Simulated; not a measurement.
# K2Zn2Ga2, PBEsol: a self-consistent calculation at fixed positions

Program: an electronic-structure code (development build), plane waves with its own PAW datasets. The cell is a known structure type with other elements put in, at an estimated volume. It was generated, and needn't be a real material.

## Input

Lengths are in Å, energies in eV and positions fractional. Keys for the starting density, mixing and convergence are left out.

```yaml
crystal:
  lattice:
    - [4.313319, 0.0, 0.0]
    - [-2.156659, 3.735448, 0.0]
    - [0.0, 0.0, 9.975737]
  atoms:
    - { symbol: K, position: [0.0, 0.0, 0.0] }
    - { symbol: K, position: [0.0, 0.0, 0.5] }
    - { symbol: Zn, position: [0.3333, 0.6667, 0.75] }
    - { symbol: Zn, position: [0.6666, 0.3333, 0.25] }
    - { symbol: Ga, position: [0.3333, 0.6667, 0.25] }
    - { symbol: Ga, position: [0.6666, 0.3333, 0.75] }
kpoints:
  mp_grid: { grid: [5, 5, 2], shift: [0.0, 0.0, 0.5] }
magnetization:
  spin_polarized: false
scf:
  occupations: { method: fermi_dirac, width: 0.011 }
  lower_state_search: "off"
hamiltonian:
  pseudopotentials: { kind: paw }
  xc: pbesol
basis:
  ecutwfc: 420
```

## Result

- Free energy: -17079.8054 eV per cell, -2846.6342 eV per atom (its zero depends on the PAW datasets)
- Energy extrapolated to zero smearing: -17079.8032 eV per cell
- Valence electrons: 68
- k-points at the start of the run: 9
- Spin: not polarised

Electrons near each atom are the smooth valence density's integral over a sphere (radii in Å: K 1.40, Zn 1.40, Ga 1.40). The spheres may overlap, only waves up to 11 Å⁻¹ are summed, and the values aren't ionic charges.

| Atom | Electrons |
|---|---|
| K 1 | 7.87 |
| K 2 | 7.87 |
| Zn 3 | 11.30 |
| Zn 4 | 11.30 |
| Ga 5 | 12.00 |
| Ga 6 | 12.00 |

Long-wave Fourier components of the smooth valence density, as its integral over the cell times exp(-iG·r), in electrons:

| h k l | d, Å | Re | Im |
|---|---|---|---|
| 0 0 2 | 4.988 | -29.3 | 0.00 |
| 0 1 0 | 3.735 | -7.44 | 0.00 |
| 1 0 0 | 3.735 | -7.45 | -0.01 |
| 1 -1 0 | 3.735 | -7.45 | -0.01 |
| 0 1 1 | 3.498 | 1.18 | 0.00 |
| 0 1 -1 | 3.498 | -1.18 | 0.00 |
| 1 -1 1 | 3.498 | 1.18 | 0.00 |
| 1 -1 -1 | 3.498 | -1.18 | 0.00 |
| 1 0 1 | 3.498 | -1.18 | 0.00 |
| 1 0 -1 | 3.498 | 1.18 | 0.00 |
| 0 1 2 | 2.990 | 27.4 | 0.00 |
| 0 1 -2 | 2.990 | 27.4 | 0.00 |
| 1 -1 2 | 2.990 | 27.4 | 0.01 |
| 1 -1 -2 | 2.990 | 27.4 | 0.01 |

This state isn't known to be the ground state.
